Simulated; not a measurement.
# VO3Pb, PBE +U: a self-consistent calculation at fixed positions

Program: an electronic-structure code (development build), plane waves with its own PAW datasets. The cell is a known structure type with other elements put in, at an estimated volume. It was generated, and needn't be a real material.

## Input

Lengths are in Å, energies in eV and positions fractional. Keys for the starting density, mixing and convergence are left out.

```yaml
crystal:
  lattice:
    - [3.82741699, 0.0, 0.0]
    - [0.0, 3.82741699, 0.0]
    - [0.0, 0.0, 3.82741699]
  atoms:
    - { symbol: V, position: [0.0, 0.0, 0.0], spin: 2.0 }
    - { symbol: O, position: [0.5, 0.0, 0.0] }
    - { symbol: O, position: [0.0, 0.5, 0.0] }
    - { symbol: O, position: [0.0, 0.0, 0.5] }
    - { symbol: Pb, position: [0.5, 0.5, 0.5] }
kpoints:
  mp_grid: { grid: [5, 5, 5], shift: [0.5, 0.5, 0.5] }
magnetization:
  spin_polarized: true
scf:
  occupations: { method: fermi_dirac, width: 0.0399 }
hamiltonian:
  pseudopotentials: { kind: paw }
  xc: pbe
  hubbard:
    sites: [{ species: V, l: d, u_eff: 4.33 }]
    projectors: all-electron-ortho-atomic
basis:
  ecutwfc: 420
```

## Result

- Free energy: -16518.7691 eV per cell, -3303.7538 eV per atom (its zero depends on the PAW datasets)
- Energy extrapolated to zero smearing: -16518.7691 eV per cell
- Valence electrons: 45
- k-points at the start of the run: 63 (the crystal's symmetry wasn't imposed)
- Spin: collinear
- Total spin moment of the cell: about 1.0 μB

Electrons near each atom are the smooth valence density's integral over a sphere (radii in Å: V 1.40, O 0.95, Pb 1.40). The spheres may overlap, only waves up to 11 Å⁻¹ are summed, and the values aren't ionic charges. The spin moments are the program's own, from other spheres that don't overlap.

| Atom | Electrons | Spin moment, μB |
|---|---|---|
| V 1 | 13.48 | 0.84 |
| O 2 | 5.75 | -0.03 |
| O 3 | 5.75 | -0.03 |
| O 4 | 5.75 | -0.03 |
| Pb 5 | 11.85 | 0.00 |

Eigenvalues of the Hubbard occupation matrices (spin up; spin down):

- V 1 3d: 0.23 0.23 0.33 0.33 0.98; 0.12 0.16 0.16 0.29 0.29

Long-wave Fourier components of the smooth valence density, as the integral over the cell of the density times exp(-iG·r), in electrons:

| h k l | d, Å | Re | Im |
|---|---|---|---|
| 0 0 1 | 3.827 | 5.33 | 0.00 |
| 0 1 0 | 3.827 | 5.33 | 0.00 |
| 1 0 0 | 3.827 | 5.33 | 0.00 |
| 0 1 1 | 2.706 | 10.1 | 0.00 |
| 0 1 -1 | 2.706 | 9.95 | 0.00 |
| 1 0 1 | 2.706 | 9.95 | 0.00 |
| 1 0 -1 | 2.706 | 10.1 | 0.00 |
| 1 1 0 | 2.706 | 10.1 | 0.00 |
| 1 -1 0 | 2.706 | 9.95 | 0.00 |
| 1 1 1 | 2.210 | -9.14 | 0.00 |
| 1 1 -1 | 2.210 | -9.14 | 0.00 |
| 1 -1 1 | 2.210 | -9.23 | 0.00 |
| 1 -1 -1 | 2.210 | -9.14 | 0.00 |
| 0 0 2 | 1.914 | 17.9 | 0.00 |

This state isn't known to be the ground state.
